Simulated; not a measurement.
# Ge2Tb2Ti2, PBE: a self-consistent calculation at fixed positions

Program: an electronic-structure code (development build), plane waves with its own PAW datasets. The cell matches entry 1522161 of the Crystallography Open Database, at 0.999 times its volume per atom.

## Input

Lengths are in Å, energies in eV and positions fractional. Keys for the starting density, mixing and convergence are left out.

```yaml
crystal:
  lattice:
    - [4.05782392, 0.0, 0.0]
    - [0.0, 4.05782392, 0.0]
    - [0.0, 0.0, 7.67077679]
  atoms:
    - { symbol: Ge, position: [0.25, 0.25, 0.2427] }
    - { symbol: Ge, position: [0.75, 0.75, 0.7573] }
    - { symbol: Tb, position: [0.25, 0.25, 0.6526] }
    - { symbol: Tb, position: [0.75, 0.75, 0.3474] }
    - { symbol: Ti, position: [0.75, 0.25, 0.0] }
    - { symbol: Ti, position: [0.25, 0.75, 0.0] }
kpoints:
  mp_grid: { grid: [5, 5, 3], shift: [0.5, 0.5, 0.5] }
magnetization:
  spin_polarized: true
scf:
  occupations: { method: fermi_dirac }
hamiltonian:
  pseudopotentials: { kind: paw }
  xc: pbe
basis:
  ecutwfc: 420
```

## Result

- Free energy: -33480.9244 eV per cell, -5580.1541 eV per atom (its zero depends on the PAW datasets)
- Energy extrapolated to zero smearing: -33480.6964 eV per cell
- Valence electrons: 90
- k-points at the start of the run: 12
- Spin: collinear
- Total spin moment of the cell: about 11.9 μB

Electrons near each atom are the smooth valence density's integral over a sphere (radii in Å: Ge 1.40, Tb 1.40, Ti 1.40). The spheres may overlap, only waves up to 11 Å⁻¹ are summed, and the values aren't ionic charges. The spin moments are the program's own, from other spheres that don't overlap.

| Atom | Electrons | Spin moment, μB |
|---|---|---|
| Ge 1 | 13.16 | -0.01 |
| Ge 2 | 13.16 | -0.01 |
| Tb 3 | 16.77 | 6.01 |
| Tb 4 | 16.77 | 6.01 |
| Ti 5 | 10.84 | -0.27 |
| Ti 6 | 10.84 | -0.27 |

Long-wave Fourier components of the smooth valence density, as its integral over the cell times exp(-iG·r), in electrons:

| h k l | d, Å | Re | Im |
|---|---|---|---|
| 0 0 1 | 7.671 | 3.34 | 0.00 |
| 0 0 2 | 3.835 | -14.0 | 0.00 |
| 0 1 1 | 3.587 | 0.04 | 0.00 |
| 0 1 -1 | 3.587 | -0.04 | 0.00 |
| 1 0 1 | 3.587 | 0.04 | 0.00 |
| 1 0 -1 | 3.587 | -0.04 | 0.00 |
| 1 1 0 | 2.869 | -27.2 | 0.00 |
| 1 -1 0 | 2.869 | 27.2 | 0.00 |
| 0 1 2 | 2.787 | -22.0 | 0.00 |
| 0 1 -2 | 2.787 | 22.0 | 0.00 |
| 1 0 2 | 2.787 | -22.0 | 0.00 |
| 1 0 -2 | 2.787 | 22.0 | 0.00 |
| 1 1 1 | 2.688 | 24.4 | 0.00 |
| 1 1 -1 | 2.688 | 24.4 | 0.00 |

This state isn't known to be the ground state. An open f shell has many self-consistent states, and a run often ends in a higher one.
